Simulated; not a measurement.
# LuBi2O4Br, a composed functional: a self-consistent calculation at fixed positions

Program: an electronic-structure code (development build), plane waves with its own PAW datasets. The cell matches entry 1526531 of the Crystallography Open Database, at 1.006 times its volume per atom.

## Input

Lengths are in Å, energies in eV and positions fractional. Keys for the starting density, mixing and convergence are left out.

```yaml
crystal:
  lattice:
    - [3.84852682, 0.0, 0.0]
    - [0.0, 3.84852682, 0.0]
    - [0.0, 0.0, 9.13834738]
  atoms:
    - { symbol: Lu, position: [0.0, 0.0, 0.0] }
    - { symbol: Bi, position: [0.5, 0.5, 0.7293] }
    - { symbol: Bi, position: [0.5, 0.5, 0.2707] }
    - { symbol: O, position: [0.5, 0.0, 0.854] }
    - { symbol: O, position: [0.0, 0.5, 0.854] }
    - { symbol: O, position: [0.5, 0.0, 0.146] }
    - { symbol: O, position: [0.0, 0.5, 0.146] }
    - { symbol: Br, position: [0.0, 0.0, 0.5] }
kpoints:
  mp_grid: { grid: [5, 5, 2], shift: [0.0, 0.0, 0.5] }
magnetization:
  spin_polarized: false
scf:
  occupations: { method: fermi_dirac }
  lower_state_search: "off"
hamiltonian:
  pseudopotentials: { kind: paw }
  xc: { exchange: r2scan, correlation: pbe }
basis:
  ecutwfc: 500
```

## Result

- Free energy: -44634.0805 eV per cell, -5579.2601 eV per atom (its zero depends on the PAW datasets)
- Energy extrapolated to zero smearing: -44634.0805 eV per cell
- Valence electrons: 86
- k-points at the start of the run: 6
- Spin: not polarised

Electrons near each atom are the smooth valence density's integral over a sphere (radii in Å: Lu 1.40, Bi 1.40, O 0.95, Br 1.40). The spheres may overlap, only waves up to 11 Å⁻¹ are summed, and the values aren't ionic charges.

| Atom | Electrons |
|---|---|
| Lu 1 | 22.91 |
| Bi 2 | 12.69 |
| Bi 3 | 12.69 |
| O 4 | 5.76 |
| O 5 | 5.76 |
| O 6 | 5.76 |
| O 7 | 5.76 |
| Br 8 | 6.13 |

Long-wave Fourier components of the smooth valence density, as its integral over the cell times exp(-iG·r), in electrons:

| h k l | d, Å | Re | Im |
|---|---|---|---|
| 0 0 1 | 9.138 | 28.0 | 0.00 |
| 0 0 2 | 4.569 | -1.04 | 0.00 |
| 0 1 0 | 3.849 | 4.23 | 0.00 |
| 1 0 0 | 3.849 | 4.23 | 0.00 |
| 0 1 1 | 3.547 | 17.5 | 0.00 |
| 0 1 -1 | 3.547 | 17.5 | 0.00 |
| 1 0 1 | 3.547 | 17.5 | 0.00 |
| 1 0 -1 | 3.547 | 17.5 | 0.00 |
| 0 0 3 | 3.046 | 3.48 | 0.00 |
| 0 1 2 | 2.943 | 34.6 | 0.00 |
| 0 1 -2 | 2.943 | 34.6 | 0.00 |
| 1 0 2 | 2.943 | 34.6 | 0.00 |
| 1 0 -2 | 2.943 | 34.6 | 0.00 |
| 1 1 0 | 2.721 | 15.6 | 0.00 |

This state isn't known to be the ground state.
